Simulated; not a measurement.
# Cu2La2Au2O2, LDA with spin-orbit coupling: a self-consistent calculation at fixed positions

Program: an electronic-structure code (development build), plane waves with its own PAW datasets. The cell is a known structure type with other elements put in, at an estimated volume. It was generated, and needn't be a real material.

## Input

Lengths are in Å, energies in eV and positions fractional. Keys for the starting density, mixing and convergence are left out.

```yaml
crystal:
  lattice:
    - [3.89605845, 0.0, 0.0]
    - [0.0, 3.89605845, 0.0]
    - [0.0, 0.0, 8.42747964]
  atoms:
    - { symbol: Cu, position: [0.25, 0.75, 0.5], spin: 1, spin_axis: [0.0, 0.0, 1.0] }
    - { symbol: Cu, position: [0.75, 0.25, 0.5], spin: 1, spin_axis: [0.0, 0.0, 1.0] }
    - { symbol: La, position: [0.25, 0.25, 0.1398] }
    - { symbol: La, position: [0.75, 0.75, 0.8602] }
    - { symbol: Au, position: [0.25, 0.25, 0.6698] }
    - { symbol: Au, position: [0.75, 0.75, 0.3302] }
    - { symbol: O, position: [0.25, 0.75, 0.0] }
    - { symbol: O, position: [0.75, 0.25, 0.0] }
kpoints:
  mp_grid: { grid: [5, 5, 2], shift: [0.0, 0.0, 0.0] }
magnetization:
  noncollinear: true
  spin_orbit: true
scf:
  occupations: { method: fermi_dirac }
hamiltonian:
  pseudopotentials: { kind: paw_fr }
  xc: lda
basis:
  ecutwfc: 420
```

## Result

- Free energy: -52193.7475 eV per cell, -6524.2184 eV per atom (its zero depends on the PAW datasets)
- Energy extrapolated to zero smearing: -52193.7000 eV per cell
- Valence electrons: 110
- k-points at the start of the run: 12
- Spin: spinor wavefunctions, with every site's spin moment under 0.01 μB

Electrons near each atom are the smooth valence density's integral over a sphere (radii in Å: Cu 1.40, La 1.40, Au 1.40, O 0.95). The spheres may overlap, only waves up to 11 Å⁻¹ are summed, and the values aren't ionic charges.

| Atom | Electrons |
|---|---|
| Cu 1 | 18.99 |
| Cu 2 | 18.99 |
| La 3 | 8.50 |
| La 4 | 8.50 |
| Au 5 | 18.11 |
| Au 6 | 18.11 |
| O 7 | 5.74 |
| O 8 | 5.74 |

Long-wave Fourier components of the smooth valence density, as its integral over the cell times exp(-iG·r), in electrons:

| h k l | d, Å | Re | Im |
|---|---|---|---|
| 0 0 1 | 8.428 | -30.0 | 0.00 |
| 0 0 2 | 4.214 | 25.3 | 0.00 |
| 0 1 1 | 3.536 | 15.3 | 0.00 |
| 0 1 -1 | 3.536 | -15.3 | 0.00 |
| 1 0 1 | 3.536 | 15.3 | 0.00 |
| 1 0 -1 | 3.536 | -15.3 | 0.00 |
| 0 1 2 | 2.861 | -26.3 | 0.00 |
| 0 1 -2 | 2.861 | 26.3 | 0.00 |
| 1 0 2 | 2.861 | -26.3 | 0.00 |
| 1 0 -2 | 2.861 | 26.3 | 0.00 |
| 0 0 3 | 2.809 | -3.94 | 0.00 |
| 1 1 0 | 2.755 | 8.00 | 0.00 |
| 1 -1 0 | 2.755 | -8.00 | 0.00 |
| 1 1 1 | 2.619 | -13.2 | 0.00 |

This state isn't known to be the ground state.
